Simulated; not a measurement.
# Tm2Hg2, PBEsol +U with spin-orbit coupling: a self-consistent calculation at fixed positions

Program: an electronic-structure code (development build), plane waves with its own PAW datasets. The cell is strained, with displaced atoms. It was generated, and needn't be a real material.

## Input

Lengths are in Å, energies in eV and positions fractional. Keys for the starting density, mixing and convergence are left out.

```yaml
crystal:
  lattice:
    - [3.722594, -0.094831, -3.764821]
    - [-0.105357, 3.673428, -0.010527]
    - [3.68897, -0.115884, 3.731197]
  atoms:
    - { symbol: Tm, position: [0.981812, 0.495507, 0.490317] }
    - { symbol: Tm, position: [0.470435, 0.520734, 0.012482] }
    - { symbol: Hg, position: [0.988705, 0.997187, 0.031644] }
    - { symbol: Hg, position: [0.513288, 0.032759, 0.503228] }
kpoints:
  mp_grid: { grid: [4, 5, 4], shift: [0.5, 0.0, 0.0] }
magnetization:
  noncollinear: true
  spin_orbit: true
scf:
  occupations: { method: gaussian, width: 0.0372 }
hamiltonian:
  pseudopotentials: { kind: paw_fr }
  xc: pbesol
  hubbard:
    projectors: all-electron-ortho-atomic
    sites: [{ species: Hg, l: d, u_eff: 9.28 }]
basis:
  ecutwfc: 420
```

## Result

- Free energy: -53037.5171 eV per cell, -13259.3793 eV per atom (its zero depends on the PAW datasets)
- Energy extrapolated to zero smearing: -53037.4939 eV per cell
- Valence electrons: 86
- k-points at the start of the run: 40
- Spin: spinor wavefunctions, with every site's spin moment under 0.01 μB

Electrons near each atom are the smooth valence density's integral over a sphere (radii in Å: Tm 1.40, Hg 1.40). The spheres may overlap, only waves up to 11 Å⁻¹ are summed, and the values aren't ionic charges.

| Atom | Electrons |
|---|---|
| Tm 1 | 20.85 |
| Tm 2 | 20.83 |
| Hg 3 | 18.74 |
| Hg 4 | 18.73 |

Eigenvalues of the Hubbard occupation matrices (spin and orbital together):

- Hg 3 5d: 0.99 0.99 0.99 0.99 0.99 0.99 0.99 0.99 0.99 0.99
- Hg 4 5d: 0.99 0.99 0.99 0.99 0.99 0.99 0.99 0.99 0.99 0.99

Long-wave Fourier components of the smooth valence density, as the integral over the cell of the density times exp(-iG·r), in electrons:

| h k l | d, Å | Re | Im |
|---|---|---|---|
| 1 0 0 | 5.292 | 0.23 | 1.23 |
| 0 0 1 | 5.243 | -0.36 | -5.78 |
| 1 0 -1 | 3.748 | -5.75 | -2.55 |
| 1 0 1 | 3.701 | -5.68 | -8.32 |
| 0 1 0 | 3.669 | -6.02 | -0.94 |
| 0 1 -1 | 3.071 | -0.07 | 5.40 |
| 1 -1 0 | 3.068 | -0.65 | 2.70 |
| 1 1 0 | 2.965 | 0.61 | 3.26 |
| 0 1 1 | 2.945 | 0.39 | 5.18 |
| 1 -1 1 | 2.683 | 51.2 | 5.13 |
| 2 0 0 | 2.646 | 49.7 | 8.32 |
| 1 1 -1 | 2.630 | 50.1 | 3.31 |
| 0 0 2 | 2.621 | 49.8 | -5.21 |
| 1 -1 -1 | 2.614 | 49.3 | 10.2 |

A later search on this cell and these settings reached a lower state, so the state above isn't the ground state. An open f shell has many self-consistent states, and a run often ends in a higher one.
